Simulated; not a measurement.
# Nb4Pt4Si4, PBE: a self-consistent calculation at fixed positions

Program: an electronic-structure code (development build), plane waves with its own PAW datasets. The cell is strained, with displaced atoms. It was generated, and needn't be a real material.

## Input

Lengths are in Å, energies in eV and positions fractional. Keys for the starting density, mixing and convergence are left out.

```yaml
crystal:
  lattice:
    - [6.318618, 0.031998, -0.048754]
    - [0.019051, 3.691449, -0.054434]
    - [-0.055941, -0.104904, 7.213847]
  atoms:
    - { symbol: Nb, position: [0.076869, 0.215451, 0.171318] }
    - { symbol: Nb, position: [0.462507, 0.805011, 0.676668] }
    - { symbol: Nb, position: [0.519108, 0.195033, 0.337843] }
    - { symbol: Nb, position: [0.979421, 0.697795, 0.822721] }
    - { symbol: Pt, position: [0.145774, 0.270054, 0.572119] }
    - { symbol: Pt, position: [0.331057, 0.736368, 0.055488] }
    - { symbol: Pt, position: [0.653033, 0.286056, 0.953756] }
    - { symbol: Pt, position: [0.889864, 0.708862, 0.41103] }
    - { symbol: Si, position: [0.746937, 0.253173, 0.603361] }
    - { symbol: Si, position: [0.689498, 0.725178, 0.120648] }
    - { symbol: Si, position: [0.259161, 0.239769, 0.833109] }
    - { symbol: Si, position: [0.205533, 0.774461, 0.362079] }
kpoints:
  mp_grid: { grid: [3, 5, 3], shift: [0.0, 0.5, 0.0] }
magnetization:
  spin_polarized: false
scf:
  occupations: { method: fermi_dirac }
  lower_state_search: "off"
hamiltonian:
  pseudopotentials: { kind: paw }
  xc: pbe
basis:
  ecutwfc: 420
```

## Result

- Free energy: -70846.0772 eV per cell, -5903.8398 eV per atom (its zero depends on the PAW datasets)
- Energy extrapolated to zero smearing: -70845.9665 eV per cell
- Valence electrons: 140
- k-points at the start of the run: 23
- Spin: not polarised

Electrons near each atom are the smooth valence density's integral over a sphere (radii in Å: Nb 1.40, Pt 1.40, Si 1.40). The spheres may overlap, only waves up to 11 Å⁻¹ are summed, and the values aren't ionic charges.

| Atom | Electrons |
|---|---|
| Nb 1 | 11.77 |
| Nb 2 | 11.67 |
| Nb 3 | 11.63 |
| Nb 4 | 11.57 |
| Pt 5 | 17.89 |
| Pt 6 | 17.70 |
| Pt 7 | 17.61 |
| Pt 8 | 17.72 |
| Si 9 | 4.10 |
| Si 10 | 4.95 |
| Si 11 | 5.13 |
| Si 12 | 5.20 |

Long-wave Fourier components of the smooth valence density, as its integral over the cell times exp(-iG·r), in electrons:

| h k l | d, Å | Re | Im |
|---|---|---|---|
| 0 0 1 | 7.211 | 1.16 | -1.66 |
| 1 0 0 | 6.318 | 3.57 | -8.40 |
| 1 0 -1 | 4.788 | -15.9 | 2.06 |
| 1 0 1 | 4.716 | -14.7 | -0.41 |
| 0 1 0 | 3.690 | -3.93 | -0.35 |
| 0 0 2 | 3.605 | 14.7 | 0.49 |
| 0 1 -1 | 3.325 | -0.11 | 4.61 |
| 0 1 1 | 3.247 | -5.25 | -1.35 |
| 1 1 0 | 3.200 | -5.63 | -0.76 |
| 1 -1 0 | 3.173 | -8.19 | -6.97 |
| 2 0 0 | 3.159 | 9.13 | -4.93 |
| 1 0 -2 | 3.152 | 23.9 | -1.69 |
| 1 0 2 | 3.111 | -27.9 | 3.82 |
| 1 1 -1 | 2.962 | 27.4 | -1.23 |

This state isn't known to be the ground state.
